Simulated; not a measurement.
# Sb4Ru2, r2SCAN: a self-consistent calculation at fixed positions

Program: an electronic-structure code (development build), plane waves with its own PAW datasets. The cell is a crystal's, with a point defect. It was generated, and needn't be a real material.

## Input

Lengths are in Å, energies in eV and positions fractional. Keys for the starting density, mixing and convergence are left out.

```yaml
crystal:
  lattice:
    - [5.661672, -0.075, 0.053889]
    - [-0.084111, 7.049937, 0.136983]
    - [0.028785, 0.065246, 3.274144]
  atoms:
    - { symbol: Sb, position: [0.956799, 0.964242, 0.984735] }
    - { symbol: Ru, position: [0.477605, 0.507001, 0.571674] }
    - { symbol: Sb, position: [0.16235, 0.373423, 0.028038] }
    - { symbol: Ru, position: [0.8512, 0.640012, 0.06875] }
    - { symbol: Sb, position: [0.665899, 0.112704, 0.437225] }
    - { symbol: Sb, position: [0.31832, 0.829967, 0.629077] }
kpoints:
  mp_grid: { grid: [3, 3, 6], shift: [0.5, 0.5, 0.0] }
magnetization:
  spin_polarized: false
scf:
  occupations: { method: fermi_dirac }
  lower_state_search: "off"
hamiltonian:
  pseudopotentials: { kind: paw }
  xc: r2scan
basis:
  ecutwfc: 500
```

## Result

- Free energy: -37771.6731 eV per cell, -6295.2788 eV per atom (its zero depends on the PAW datasets)
- Energy extrapolated to zero smearing: -37771.5775 eV per cell
- Valence electrons: 92
- k-points at the start of the run: 28
- Spin: not polarised

Electrons near each atom are the smooth valence density's integral over a sphere (radii in Å: Sb 1.40, Ru 1.40). The spheres may overlap, only waves up to 11 Å⁻¹ are summed, and the values aren't ionic charges.

| Atom | Electrons |
|---|---|
| Sb 1 | 13.72 |
| Ru 2 | 15.22 |
| Sb 3 | 13.27 |
| Ru 4 | 15.16 |
| Sb 5 | 13.36 |
| Sb 6 | 13.31 |

Long-wave Fourier components of the smooth valence density, as its integral over the cell times exp(-iG·r), in electrons:

| h k l | d, Å | Re | Im |
|---|---|---|---|
| 0 1 0 | 7.044 | -3.58 | 8.29 |
| 1 0 0 | 5.660 | 1.68 | 1.24 |
| 1 -1 0 | 4.468 | 7.42 | 4.68 |
| 1 1 0 | 4.358 | 7.62 | 10.6 |
| 0 2 0 | 3.522 | 13.9 | 1.07 |
| 0 0 1 | 3.272 | 3.56 | 2.72 |
| 1 -2 0 | 3.025 | -30.3 | 0.01 |
| 0 1 1 | 3.013 | -9.81 | 2.85 |
| 1 2 0 | 2.956 | 26.3 | 9.60 |
| 0 1 -1 | 2.923 | 2.62 | 1.30 |
| 1 0 1 | 2.856 | 42.9 | -5.59 |
| 2 0 0 | 2.830 | -0.15 | 7.34 |
| 1 0 -1 | 2.809 | 21.3 | 8.69 |
| 1 1 1 | 2.667 | -13.7 | 13.8 |

This state isn't known to be the ground state.
